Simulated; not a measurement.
# Te6W6H, r2SCAN: a self-consistent calculation at fixed positions

Program: an electronic-structure code (development build), plane waves with its own PAW datasets. The cell is a known structure type with other elements put in, then strained and with its atoms displaced. It was generated, and needn't be a real material.

## Input

Lengths are in Å, energies in eV and positions fractional. Keys for the starting density, mixing and convergence are left out.

```yaml
crystal:
  lattice:
    - [-0.018793, 4.451398, -0.031333]
    - [8.362865, -2.261461, 0.088295]
    - [4.137348, 0.036697, -7.798986]
  atoms:
    - { symbol: Te, position: [0.940584, 0.77266, 0.636325] }
    - { symbol: Te, position: [0.105147, 0.235201, 0.343136] }
    - { symbol: W, position: [0.725511, 0.443285, 0.708606] }
    - { symbol: W, position: [0.336766, 0.564764, 0.322987] }
    - { symbol: H, position: [0.034671, 0.985909, 0.013774] }
    - { symbol: W, position: [0.866665, 0.730783, 0.369347] }
    - { symbol: W, position: [0.216416, 0.271136, 0.658865] }
    - { symbol: Te, position: [0.768648, 0.593188, 0.111346] }
    - { symbol: Te, position: [0.138621, 0.359964, 0.91097] }
    - { symbol: Te, position: [0.52308, 0.04586, 0.786734] }
    - { symbol: Te, position: [0.440511, 0.899795, 0.286704] }
    - { symbol: W, position: [0.715248, 0.343633, 0.458649] }
    - { symbol: W, position: [0.395978, 0.630044, 0.562425] }
kpoints:
  mp_grid: { grid: [4, 3, 3], shift: [0.0, 0.0, 0.5] }
magnetization:
  spin_polarized: false
scf:
  occupations: { method: fermi_dirac }
  lower_state_search: "off"
hamiltonian:
  pseudopotentials: { kind: paw }
  xc: r2scan
basis:
  ecutwfc: 500
```

## Result

- Free energy: -104361.1246 eV per cell, -8027.7788 eV per atom (its zero depends on the PAW datasets)
- Energy extrapolated to zero smearing: -104361.0435 eV per cell
- Valence electrons: 181
- k-points at the start of the run: 19
- Spin: not polarised

Electrons near each atom are the smooth valence density's integral over a sphere (radii in Å: Te 1.40, W 1.40, H 0.66). The spheres may overlap, only waves up to 11 Å⁻¹ are summed, and the values aren't ionic charges.

| Atom | Electrons |
|---|---|
| Te 1 | 14.50 |
| Te 2 | 14.31 |
| W 3 | 13.00 |
| W 4 | 13.00 |
| H 5 | 0.49 |
| W 6 | 13.07 |
| W 7 | 12.81 |
| Te 8 | 14.23 |
| Te 9 | 14.30 |
| Te 10 | 14.22 |
| Te 11 | 14.58 |
| W 12 | 12.71 |
| W 13 | 13.37 |

Long-wave Fourier components of the smooth valence density, as its integral over the cell times exp(-iG·r), in electrons:

| h k l | d, Å | Re | Im |
|---|---|---|---|
| 0 0 1 | 7.834 | -41.2 | 0.97 |
| 0 1 0 | 7.413 | -33.1 | 0.60 |
| 0 1 1 | 7.329 | 29.4 | -6.16 |
| 0 1 -1 | 4.456 | -12.9 | -9.55 |
| 0 1 2 | 4.401 | 2.04 | 10.1 |
| 1 -1 0 | 4.279 | 8.63 | -0.82 |
| 1 0 0 | 4.247 | -0.67 | -0.35 |
| 0 2 1 | 4.176 | 17.8 | 2.59 |
| 1 0 1 | 3.984 | 0.57 | 1.84 |
| 1 -1 -1 | 3.960 | -16.0 | 4.51 |
| 0 0 2 | 3.917 | -22.0 | 9.81 |
| 0 2 0 | 3.706 | -14.1 | 5.22 |
| 0 2 2 | 3.665 | -28.2 | -2.44 |
| 1 -1 1 | 3.580 | 4.77 | -1.18 |

This state isn't known to be the ground state.
